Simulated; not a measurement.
# Tl4Ag2, PBEsol: a self-consistent calculation at fixed positions

Program: an electronic-structure code (development build), plane waves with its own PAW datasets. The cell is a known structure type with other elements put in, then strained and with its atoms displaced. It was generated, and needn't be a real material.

## Input

Lengths are in Å, energies in eV and positions fractional. Keys for the starting density, mixing and convergence are left out.

```yaml
crystal:
  lattice:
    - [-3.642857, 3.57034, 2.967983]
    - [3.57062, -3.634875, 2.958553]
    - [3.503374, 3.495392, -3.046999]
  atoms:
    - { symbol: Tl, position: [0.683405, 0.187465, 0.88018] }
    - { symbol: Tl, position: [0.145658, 0.402701, 0.522587] }
    - { symbol: Tl, position: [0.318544, 0.78799, 0.197707] }
    - { symbol: Tl, position: [0.880597, 0.666906, 0.594668] }
    - { symbol: Ag, position: [0.225207, 0.181928, 0.963682] }
    - { symbol: Ag, position: [0.751021, 0.700951, 0.997741] }
kpoints:
  mp_grid: { grid: [4, 4, 4], shift: [0.0, 0.0, 0.5] }
magnetization:
  spin_polarized: false
scf:
  occupations: { method: fermi_dirac }
  lower_state_search: "off"
hamiltonian:
  pseudopotentials: { kind: paw }
  xc: pbesol
basis:
  ecutwfc: 420
```

## Result

- Free energy: -60225.5023 eV per cell, -10037.5837 eV per atom (its zero depends on the PAW datasets)
- Energy extrapolated to zero smearing: -60225.4657 eV per cell
- Valence electrons: 90
- k-points at the start of the run: 32
- Spin: not polarised

Electrons near each atom are the smooth valence density's integral over a sphere (radii in Å: Tl 1.40, Ag 1.40). The spheres may overlap, only waves up to 11 Å⁻¹ are summed, and the values aren't ionic charges.

| Atom | Electrons |
|---|---|
| Tl 1 | 11.32 |
| Tl 2 | 11.30 |
| Tl 3 | 11.27 |
| Tl 4 | 11.47 |
| Ag 5 | 18.15 |
| Ag 6 | 18.10 |

Long-wave Fourier components of the smooth valence density, as its integral over the cell times exp(-iG·r), in electrons:

| h k l | d, Å | Re | Im |
|---|---|---|---|
| 1 -1 0 | 5.098 | 12.9 | -7.49 |
| 0 0 1 | 4.899 | 24.1 | 8.24 |
| 1 0 -1 | 4.598 | 0.28 | -0.15 |
| 0 1 -1 | 4.590 | 2.72 | -1.85 |
| 1 0 0 | 4.488 | 7.44 | -0.81 |
| 0 1 0 | 4.485 | -4.88 | 3.90 |
| 1 -1 -1 | 3.534 | 11.1 | -15.4 |
| 1 -1 1 | 3.530 | 22.6 | -2.90 |
| 1 1 -1 | 2.962 | 2.06 | -2.93 |
| 2 -1 -1 | 2.839 | -16.5 | -5.69 |
| 1 -2 1 | 2.833 | 15.2 | -2.87 |
| 2 -1 0 | 2.811 | 19.0 | -0.58 |
| 1 -2 0 | 2.809 | -11.4 | -3.68 |
| 1 0 -2 | 2.792 | 11.0 | 8.61 |

This state isn't known to be the ground state.
